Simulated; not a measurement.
# O2PrRb, a composed functional: a self-consistent calculation at fixed positions

Program: an electronic-structure code (development build), plane waves with its own PAW datasets. The cell is a known structure type with other elements put in, then strained and with its atoms displaced. It was generated, and needn't be a real material.

## Input

Lengths are in Å, energies in eV and positions fractional. Keys for the starting density, mixing and convergence are left out.

```yaml
crystal:
  lattice:
    - [1.766058, 3.074164, 0.050221]
    - [-1.771755, 3.077453, 0.023547]
    - [0.052043, -1.970476, 6.674506]
  atoms:
    - { symbol: O, position: [0.268084, 0.14453, 0.665784] }
    - { symbol: O, position: [0.79069, 0.774485, 0.323727] }
    - { symbol: Pr, position: [0.493954, 0.509672, 0.487686] }
    - { symbol: Rb, position: [0.008027, 0.02846, 0.999436] }
kpoints:
  mp_grid: { grid: [6, 6, 3], shift: [0.5, 0.0, 0.5] }
magnetization:
  spin_polarized: false
scf:
  occupations: { method: fermi_dirac }
  lower_state_search: standard
hamiltonian:
  pseudopotentials: { kind: paw }
  xc: { exchange: r2scan, correlation: pbesol }
basis:
  ecutwfc: 500
```

## Result

- Free energy: -11388.1765 eV per cell, -2847.0441 eV per atom (its zero depends on the PAW datasets)
- Energy extrapolated to zero smearing: -11388.1023 eV per cell
- Valence electrons: 34
- k-points at the start of the run: 54
- Spin: not polarised

Electrons near each atom are the smooth valence density's integral over a sphere (radii in Å: O 0.95, Pr 1.40, Rb 1.40). The spheres may overlap, only waves up to 11 Å⁻¹ are summed, and the values aren't ionic charges.

| Atom | Electrons |
|---|---|
| O 1 | 5.73 |
| O 2 | 5.74 |
| Pr 3 | 10.65 |
| Rb 4 | 7.51 |

Long-wave Fourier components of the smooth valence density, as its integral over the cell times exp(-iG·r), in electrons:

| h k l | d, Å | Re | Im |
|---|---|---|---|
| 0 0 1 | 6.697 | -8.80 | -0.98 |
| 0 0 2 | 3.349 | 5.71 | 0.69 |
| 1 0 0 | 3.040 | -0.84 | -0.56 |
| 0 1 0 | 3.034 | 2.07 | 0.53 |
| 1 1 -1 | 3.029 | -1.41 | -0.40 |
| 1 1 0 | 2.960 | 1.43 | -1.62 |
| 0 1 -1 | 2.936 | 0.58 | -3.50 |
| 1 0 -1 | 2.910 | 1.37 | 1.35 |
| 1 0 1 | 2.645 | 15.1 | -0.70 |
| 0 1 1 | 2.618 | 12.9 | 0.97 |
| 1 1 -2 | 2.595 | 14.9 | -1.56 |
| 1 1 1 | 2.471 | 5.33 | -0.25 |
| 0 1 -2 | 2.440 | 3.20 | 1.11 |
| 1 0 -2 | 2.408 | 4.91 | -1.22 |

This state isn't known to be the ground state.
